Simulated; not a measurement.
# NiF6Pt, PBE: a self-consistent calculation at fixed positions

Program: an electronic-structure code (development build), plane waves with its own PAW datasets. The cell is strained, with displaced atoms. It was generated, and needn't be a real material.

## Input

Lengths are in Å, energies in eV and positions fractional. Keys for the starting density, mixing and convergence are left out.

```yaml
crystal:
  lattice:
    - [4.924266, 0.03186, -0.065067]
    - [-2.434541, 4.183387, 0.128931]
    - [-2.51312, 1.486798, 4.736638]
  atoms:
    - { symbol: Ni, position: [0.55454, 0.467645, 0.554841] }
    - { symbol: F, position: [0.251128, 0.118751, 0.714592] }
    - { symbol: F, position: [0.861529, 0.335359, 0.794253] }
    - { symbol: F, position: [0.668249, 0.779676, 0.759364] }
    - { symbol: F, position: [0.736017, 0.858297, 0.243633] }
    - { symbol: F, position: [0.113468, 0.64207, 0.230858] }
    - { symbol: F, position: [0.391994, 0.258737, 0.303809] }
    - { symbol: Pt, position: [0.986297, 0.025616, 0.983213] }
kpoints:
  mp_grid: { grid: [5, 5, 4], shift: [0.5, 0.0, 0.5] }
magnetization:
  spin_polarized: false
scf:
  occupations: { method: fermi_dirac, width: 0.0645 }
  lower_state_search: "off"
hamiltonian:
  pseudopotentials: { kind: paw }
  xc: pbe
basis:
  ecutwfc: 420
```

## Result

- Free energy: -23202.0541 eV per cell, -2900.2568 eV per atom (its zero depends on the PAW datasets)
- Energy extrapolated to zero smearing: -23202.0032 eV per cell
- Valence electrons: 78
- k-points at the start of the run: 50
- Spin: not polarised

Electrons near each atom are the smooth valence density's integral over a sphere (radii in Å: Ni 1.38, F 0.96, Pt 1.40). The spheres may overlap, only waves up to 11 Å⁻¹ are summed, and the values aren't ionic charges.

| Atom | Electrons |
|---|---|
| Ni 1 | 19.09 |
| F 2 | 6.71 |
| F 3 | 7.27 |
| F 4 | 6.83 |
| F 5 | 6.72 |
| F 6 | 6.73 |
| F 7 | 6.73 |
| Pt 8 | 18.68 |

Long-wave Fourier components of the smooth valence density, as its integral over the cell times exp(-iG·r), in electrons:

| h k l | d, Å | Re | Im |
|---|---|---|---|
| 0 0 1 | 4.667 | -1.11 | 6.51 |
| 1 -1 -1 | 4.093 | -4.29 | 7.22 |
| 1 0 0 | 4.086 | -0.87 | 8.19 |
| 0 1 0 | 3.970 | 0.38 | -5.02 |
| 0 1 1 | 3.673 | 31.3 | 2.61 |
| 1 0 -1 | 3.647 | 34.7 | 2.52 |
| 1 -1 0 | 3.544 | 28.9 | -5.50 |
| 1 -1 -2 | 2.757 | 18.3 | 2.56 |
| 1 0 1 | 2.708 | 17.4 | -1.98 |
| 0 1 -1 | 2.630 | 12.5 | 3.97 |
| 2 -1 -1 | 2.461 | 8.53 | -4.94 |
| 1 1 0 | 2.447 | 7.76 | -0.54 |
| 1 -2 -1 | 2.418 | 3.84 | -3.99 |
| 0 1 2 | 2.379 | 0.43 | 1.91 |

This state isn't known to be the ground state.
